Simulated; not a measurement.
# Mg2Dy4Si4, r2SCAN: a self-consistent calculation at fixed positions

Program: an electronic-structure code (development build), plane waves with its own PAW datasets. The cell matches entry 1536974 of the Crystallography Open Database, at 0.991 times its volume per atom.

## Input

Lengths are in Å, energies in eV and positions fractional. Keys for the starting density, mixing and convergence are left out.

```yaml
crystal:
  lattice:
    - [7.11787, 0.0, 0.0]
    - [0.0, 7.11787, 0.0]
    - [0.0, 0.0, 4.178589]
  atoms:
    - { symbol: Mg, position: [0.0, 0.0, 0.0] }
    - { symbol: Mg, position: [0.5, 0.5, 0.0] }
    - { symbol: Dy, position: [0.1782, 0.6782, 0.5] }
    - { symbol: Dy, position: [0.3218, 0.1782, 0.5] }
    - { symbol: Dy, position: [0.8218, 0.3218, 0.5] }
    - { symbol: Dy, position: [0.6782, 0.8218, 0.5] }
    - { symbol: Si, position: [0.38163, 0.88163, 0.0] }
    - { symbol: Si, position: [0.11837, 0.38163, 0.0] }
    - { symbol: Si, position: [0.61837, 0.11837, 0.0] }
    - { symbol: Si, position: [0.88163, 0.61837, 0.0] }
kpoints:
  mp_grid: { grid: [3, 3, 4], shift: [0.5, 0.5, 0.5] }
magnetization:
  spin_polarized: false
scf:
  occupations: { method: fermi_dirac, width: 0.0105 }
  lower_state_search: standard
hamiltonian:
  pseudopotentials: { kind: paw }
  xc: r2scan
basis:
  ecutwfc: 500
```

## Result

- Free energy: -48868.9330 eV per cell, -4886.8933 eV per atom (its zero depends on the PAW datasets)
- Energy extrapolated to zero smearing: -48868.9137 eV per cell
- Valence electrons: 116
- k-points at the start of the run: 18 (the crystal's symmetry wasn't imposed)
- Spin: not polarised

Electrons near each atom are the smooth valence density's integral over a sphere (radii in Å: Mg 1.40, Dy 1.40, Si 1.40). The spheres may overlap, only waves up to 11 Å⁻¹ are summed, and the values aren't ionic charges.

| Atom | Electrons |
|---|---|
| Mg 1 | 8.99 |
| Mg 2 | 8.99 |
| Dy 3 | 17.87 |
| Dy 4 | 17.87 |
| Dy 5 | 17.87 |
| Dy 6 | 17.87 |
| Si 7 | 3.48 |
| Si 8 | 3.48 |
| Si 9 | 3.48 |
| Si 10 | 3.48 |

Long-wave Fourier components of the smooth valence density, as its integral over the cell times exp(-iG·r), in electrons:

| h k l | d, Å | Re | Im |
|---|---|---|---|
| 1 1 0 | 5.033 | -1.10 | 0.00 |
| 1 -1 0 | 5.033 | -1.10 | 0.00 |
| 0 0 1 | 4.179 | -36.5 | 0.00 |
| 0 2 0 | 3.559 | -19.0 | 0.00 |
| 2 0 0 | 3.559 | -19.0 | 0.00 |
| 1 1 1 | 3.215 | 21.8 | 0.00 |
| 1 1 -1 | 3.215 | 21.8 | 0.00 |
| 1 -1 1 | 3.215 | 21.8 | 0.00 |
| 1 -1 -1 | 3.215 | 21.8 | 0.00 |
| 1 2 0 | 3.183 | -33.4 | 0.00 |
| 1 -2 0 | 3.183 | 33.4 | 0.00 |
| 2 1 0 | 3.183 | 33.4 | 0.00 |
| 2 -1 0 | 3.183 | -33.4 | 0.00 |
| 0 2 1 | 2.709 | 42.5 | 0.00 |

This state isn't known to be the ground state.
